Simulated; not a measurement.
# Ga2Tl2Se4, PBE: a self-consistent calculation at fixed positions

Program: an electronic-structure code (development build), plane waves with its own PAW datasets. The cell is a known structure type with other elements put in, then strained and with its atoms displaced. It was generated, and needn't be a real material.

## Input

Lengths are in Å, energies in eV and positions fractional. Keys for the starting density, mixing and convergence are left out.

```yaml
crystal:
  lattice:
    - [-3.797062, 3.803291, 3.218007]
    - [3.808, -3.813984, 3.243516]
    - [3.823013, 3.839934, -3.230617]
  atoms:
    - { symbol: Ga, position: [0.768294, 0.269753, 0.517798] }
    - { symbol: Ga, position: [0.221638, 0.743166, 0.503037] }
    - { symbol: Tl, position: [0.256351, 0.257849, 0.989985] }
    - { symbol: Tl, position: [0.743258, 0.735661, 0.987207] }
    - { symbol: Se, position: [0.681609, 0.208159, 0.864745] }
    - { symbol: Se, position: [0.191611, 0.323951, 0.507822] }
    - { symbol: Se, position: [0.311503, 0.814242, 0.14708] }
    - { symbol: Se, position: [0.828762, 0.696041, 0.522134] }
kpoints:
  mp_grid: { grid: [4, 4, 4], shift: [0.0, 0.0, 0.5] }
magnetization:
  spin_polarized: false
scf:
  occupations: { method: fermi_dirac }
  lower_state_search: "off"
hamiltonian:
  pseudopotentials: { kind: paw }
  xc: pbe
basis:
  ecutwfc: 420
```

## Result

- Free energy: -52334.0252 eV per cell, -6541.7532 eV per atom (its zero depends on the PAW datasets)
- Energy extrapolated to zero smearing: -52334.0157 eV per cell
- Valence electrons: 116
- k-points at the start of the run: 32
- Spin: not polarised

Electrons near each atom are the smooth valence density's integral over a sphere (radii in Å: Ga 1.40, Tl 1.40, Se 1.40). The spheres may overlap, only waves up to 11 Å⁻¹ are summed, and the values aren't ionic charges.

| Atom | Electrons |
|---|---|
| Ga 1 | 11.94 |
| Ga 2 | 11.96 |
| Tl 3 | 11.24 |
| Tl 4 | 11.24 |
| Se 5 | 14.97 |
| Se 6 | 14.99 |
| Se 7 | 14.94 |
| Se 8 | 15.02 |

Long-wave Fourier components of the smooth valence density, as its integral over the cell times exp(-iG·r), in electrons:

| h k l | d, Å | Re | Im |
|---|---|---|---|
| 0 0 1 | 5.419 | -11.9 | 4.90 |
| 1 -1 0 | 5.382 | -10.7 | -4.57 |
| 0 1 -1 | 4.942 | -2.97 | 0.96 |
| 0 1 0 | 4.939 | -4.95 | 0.09 |
| 1 0 0 | 4.926 | 2.93 | -0.89 |
| 1 0 -1 | 4.923 | -0.53 | 0.27 |
| 1 -1 1 | 3.821 | 7.27 | 1.75 |
| 1 -1 -1 | 3.815 | 2.69 | -2.57 |
| 1 1 -1 | 3.231 | 12.3 | -1.32 |
| 0 1 -2 | 3.029 | -32.6 | -1.26 |
| 0 1 1 | 3.027 | 29.3 | -3.79 |
| 1 0 1 | 3.025 | -35.2 | 1.97 |
| 1 0 -2 | 3.023 | 29.3 | 3.20 |
| 1 -2 1 | 3.020 | 33.0 | 0.89 |

This state isn't known to be the ground state.
